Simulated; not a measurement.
# SrCd2Ge2, r2SCAN: a self-consistent calculation at fixed positions

Program: an electronic-structure code (development build), plane waves with its own PAW datasets. The cell is a known structure type with other elements put in, then strained and with its atoms displaced. It was generated, and needn't be a real material.

## Input

Lengths are in Å, energies in eV and positions fractional. Keys for the starting density, mixing and convergence are left out.

```yaml
crystal:
  lattice:
    - [2.218696, 3.84269, 0.066668]
    - [-2.210974, 3.838232, 0.027441]
    - [0.065158, 0.090253, 7.272129]
  atoms:
    - { symbol: Sr, position: [0.007798, 0.98368, 0.97518] }
    - { symbol: Cd, position: [0.250381, 0.306088, 0.587178] }
    - { symbol: Cd, position: [0.723366, 0.635583, 0.347536] }
    - { symbol: Ge, position: [0.284388, 0.375808, 0.261844] }
    - { symbol: Ge, position: [0.635168, 0.661706, 0.757459] }
kpoints:
  mp_grid: { grid: [5, 5, 3], shift: [0.0, 0.5, 0.5] }
magnetization:
  spin_polarized: false
scf:
  occupations: { method: fermi_dirac, width: 0.0104 }
  lower_state_search: "off"
hamiltonian:
  pseudopotentials: { kind: paw }
  xc: r2scan
basis:
  ecutwfc: 500
```

## Result

- Free energy: -28696.6781 eV per cell, -5739.3356 eV per atom (its zero depends on the PAW datasets)
- Energy extrapolated to zero smearing: -28696.6772 eV per cell
- Valence electrons: 78
- k-points at the start of the run: 38
- Spin: not polarised

Electrons near each atom are the smooth valence density's integral over a sphere (radii in Å: Sr 1.40, Cd 1.40, Ge 1.40). The spheres may overlap, only waves up to 11 Å⁻¹ are summed, and the values aren't ionic charges.

| Atom | Electrons |
|---|---|
| Sr 1 | 8.07 |
| Cd 2 | 18.94 |
| Cd 3 | 18.97 |
| Ge 4 | 13.30 |
| Ge 5 | 12.93 |

Long-wave Fourier components of the smooth valence density, as its integral over the cell times exp(-iG·r), in electrons:

| h k l | d, Å | Re | Im |
|---|---|---|---|
| 0 0 1 | 7.270 | -18.4 | -4.15 |
| 1 1 0 | 3.840 | -27.4 | -7.48 |
| 1 0 0 | 3.840 | -6.33 | -3.03 |
| 0 1 0 | 3.834 | -23.2 | -0.69 |
| 0 0 2 | 3.635 | -14.1 | 5.09 |
| 1 0 1 | 3.435 | 7.91 | 3.19 |
| 1 1 1 | 3.430 | 29.4 | 5.11 |
| 0 1 -1 | 3.396 | 15.3 | -1.09 |
| 0 1 1 | 3.387 | 15.0 | 14.8 |
| 1 1 -1 | 3.361 | 15.4 | -2.47 |
| 1 0 -1 | 3.357 | 4.91 | 6.85 |
| 1 0 2 | 2.677 | -9.42 | -9.53 |
| 1 1 2 | 2.673 | 21.0 | 9.69 |
| 0 1 -2 | 2.642 | 34.2 | -5.29 |

This state isn't known to be the ground state.
